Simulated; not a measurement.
# CsH6Bi, r2SCAN: a self-consistent calculation at fixed positions

Program: an electronic-structure code (development build), plane waves with its own PAW datasets. The cell is a known structure type with other elements put in, at an estimated volume. It was generated, and needn't be a real material.

## Input

Lengths are in Å, energies in eV and positions fractional. Keys for the starting density, mixing and convergence are left out.

```yaml
crystal:
  lattice:
    - [3.714101, 2.144334, 2.583478]
    - [-3.714101, 2.144334, 2.583478]
    - [0.0, -4.288677, 2.583478]
  atoms:
    - { symbol: Cs, position: [0.5, 0.5, 0.5] }
    - { symbol: H, position: [0.716, 0.789, 0.103] }
    - { symbol: H, position: [0.103, 0.716, 0.789] }
    - { symbol: H, position: [0.789, 0.103, 0.716] }
    - { symbol: H, position: [0.284, 0.211, 0.897] }
    - { symbol: H, position: [0.897, 0.284, 0.211] }
    - { symbol: H, position: [0.211, 0.897, 0.284] }
    - { symbol: Bi, position: [0.0, 0.0, 0.0] }
kpoints:
  mp_grid: { grid: [4, 4, 4], shift: [0.0, 0.0, 0.0] }
magnetization:
  spin_polarized: false
scf:
  occupations: { method: methfessel_paxton, width: 0.1077 }
  lower_state_search: "off"
hamiltonian:
  pseudopotentials: { kind: paw }
  xc: r2scan
basis:
  ecutwfc: 500
```

## Result

- Free energy: -18189.1474 eV per cell, -2273.6434 eV per atom (its zero depends on the PAW datasets)
- Energy extrapolated to zero smearing: -18189.1474 eV per cell
- Valence electrons: 30
- k-points at the start of the run: 14
- Spin: not polarised

Electrons near each atom are the smooth valence density's integral over a sphere (radii in Å: Cs 1.40, H 0.66, Bi 1.40). The spheres may overlap, only waves up to 11 Å⁻¹ are summed, and the values aren't ionic charges.

| Atom | Electrons |
|---|---|
| Cs 1 | 6.70 |
| H 2 | 0.67 |
| H 3 | 0.67 |
| H 4 | 0.67 |
| H 5 | 0.67 |
| H 6 | 0.67 |
| H 7 | 0.67 |
| Bi 8 | 13.10 |

Long-wave Fourier components of the smooth valence density, as its integral over the cell times exp(-iG·r), in electrons:

| h k l | d, Å | Re | Im |
|---|---|---|---|
| 0 0 1 | 4.950 | 7.16 | 0.00 |
| 0 1 0 | 4.950 | 7.16 | 0.00 |
| 1 0 0 | 4.950 | 7.16 | 0.00 |
| 0 1 -1 | 3.714 | 13.3 | 0.00 |
| 1 0 -1 | 3.714 | 13.3 | 0.00 |
| 1 -1 0 | 3.714 | 13.3 | 0.00 |
| 0 1 1 | 3.320 | 12.6 | 0.00 |
| 1 0 1 | 3.320 | 12.6 | 0.00 |
| 1 1 0 | 3.320 | 12.6 | 0.00 |
| 1 1 -1 | 2.971 | 5.76 | 0.00 |
| 1 -1 1 | 2.971 | 5.76 | 0.00 |
| 1 -1 -1 | 2.971 | 5.76 | 0.00 |
| 1 1 1 | 2.583 | 1.44 | 0.00 |
| 0 0 2 | 2.475 | 6.13 | 0.00 |

This state isn't known to be the ground state.
